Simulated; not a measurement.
# Ge7O16, r2SCAN: a self-consistent calculation at fixed positions

Program: an electronic-structure code (development build), plane waves with its own PAW datasets. The cell is a crystal's, with a point defect. It was generated, and needn't be a real material.

## Input

Lengths are in Å, energies in eV and positions fractional. Keys for the starting density, mixing and convergence are left out.

```yaml
crystal:
  lattice:
    - [4.46359052, 4.46359052, 0.0]
    - [-4.46359052, 4.46359052, 0.0]
    - [0.0, 0.0, 5.89193949]
  atoms:
    - { symbol: Ge, position: [0.0, 0.0, 0.5] }
    - { symbol: Ge, position: [0.5, 0.5, 0.0] }
    - { symbol: Ge, position: [0.5, 0.5, 0.5] }
    - { symbol: Ge, position: [0.5, 0.0, 0.25] }
    - { symbol: Ge, position: [0.5, 0.0, 0.75] }
    - { symbol: Ge, position: [0.0, 0.5, 0.25] }
    - { symbol: Ge, position: [0.0, 0.5, 0.75] }
    - { symbol: O, position: [0.304, 0.0, 0.0], spin: 0.6667 }
    - { symbol: O, position: [0.304, 0.0, 0.5] }
    - { symbol: O, position: [0.804, 0.5, 0.0] }
    - { symbol: O, position: [0.804, 0.5, 0.5] }
    - { symbol: O, position: [0.696, 0.0, 0.0], spin: 0.6667 }
    - { symbol: O, position: [0.696, 0.0, 0.5] }
    - { symbol: O, position: [0.196, 0.5, 0.0] }
    - { symbol: O, position: [0.196, 0.5, 0.5] }
    - { symbol: O, position: [0.5, 0.696, 0.25] }
    - { symbol: O, position: [0.5, 0.696, 0.75] }
    - { symbol: O, position: [0.0, 0.196, 0.25], spin: 0.6667 }
    - { symbol: O, position: [0.0, 0.196, 0.75], spin: 0.6667 }
    - { symbol: O, position: [0.5, 0.304, 0.25] }
    - { symbol: O, position: [0.5, 0.304, 0.75] }
    - { symbol: O, position: [0.0, 0.804, 0.25], spin: 0.6667 }
    - { symbol: O, position: [0.0, 0.804, 0.75], spin: 0.6667 }
kpoints:
  mp_grid: { grid: [3, 3, 3], shift: [0.0, 0.0, 0.0] }
magnetization:
  spin_polarized: true
scf:
  occupations: { method: fermi_dirac, width: 0.0738 }
hamiltonian:
  pseudopotentials: { kind: paw }
  xc: r2scan
basis:
  ecutwfc: 500
```

## Result

- Free energy: -39206.6070 eV per cell, -1704.6351 eV per atom (its zero depends on the PAW datasets)
- Energy extrapolated to zero smearing: -39206.5584 eV per cell
- Valence electrons: 194
- k-points at the start of the run: 8
- Spin: collinear
- Total spin moment of the cell: about 4.0 μB

Electrons near each atom are the smooth valence density's integral over a sphere (radii in Å: Ge 1.40, O 0.95). The spheres may overlap, only waves up to 11 Å⁻¹ are summed, and the values aren't ionic charges. The spin moments are the program's own, from other spheres that don't overlap.

| Atom | Electrons | Spin moment, μB |
|---|---|---|
| Ge 1 | 14.02 | -0.02 |
| Ge 2 | 14.04 | 0.00 |
| Ge 3 | 14.03 | 0.00 |
| Ge 4 | 14.04 | -0.01 |
| Ge 5 | 14.04 | -0.01 |
| Ge 6 | 14.06 | -0.01 |
| Ge 7 | 14.06 | -0.01 |
| O 8 | 5.56 | 0.51 |
| O 9 | 5.80 | 0.06 |
| O 10 | 5.79 | 0.04 |
| O 11 | 5.80 | 0.07 |
| O 12 | 5.56 | 0.51 |
| O 13 | 5.80 | 0.06 |
| O 14 | 5.79 | 0.04 |
| O 15 | 5.80 | 0.07 |
| O 16 | 5.81 | 0.01 |
| O 17 | 5.81 | 0.01 |
| O 18 | 5.55 | 0.56 |
| O 19 | 5.55 | 0.56 |
| O 20 | 5.81 | 0.01 |
| O 21 | 5.81 | 0.01 |
| O 22 | 5.55 | 0.56 |
| O 23 | 5.55 | 0.56 |

Long-wave Fourier components of the smooth valence density, as its integral over the cell times exp(-iG·r), in electrons:

| h k l | d, Å | Re | Im |
|---|---|---|---|
| 0 1 0 | 6.312 | -12.4 | 0.00 |
| 1 0 0 | 6.312 | -12.4 | 0.00 |
| 0 0 1 | 5.892 | -12.1 | 0.00 |
| 1 1 0 | 4.464 | -11.2 | 0.00 |
| 1 -1 0 | 4.464 | -11.2 | 0.00 |
| 0 1 1 | 4.307 | -11.0 | 0.00 |
| 0 1 -1 | 4.307 | -11.0 | 0.00 |
| 1 0 1 | 4.307 | -11.0 | 0.00 |
| 1 0 -1 | 4.307 | -11.0 | 0.00 |
| 1 1 1 | 3.558 | -10.2 | 0.00 |
| 1 1 -1 | 3.558 | -10.2 | 0.00 |
| 1 -1 1 | 3.558 | -10.2 | 0.00 |
| 1 -1 -1 | 3.558 | -10.2 | 0.00 |
| 0 2 0 | 3.156 | 75.8 | 0.00 |

This state isn't known to be the ground state.
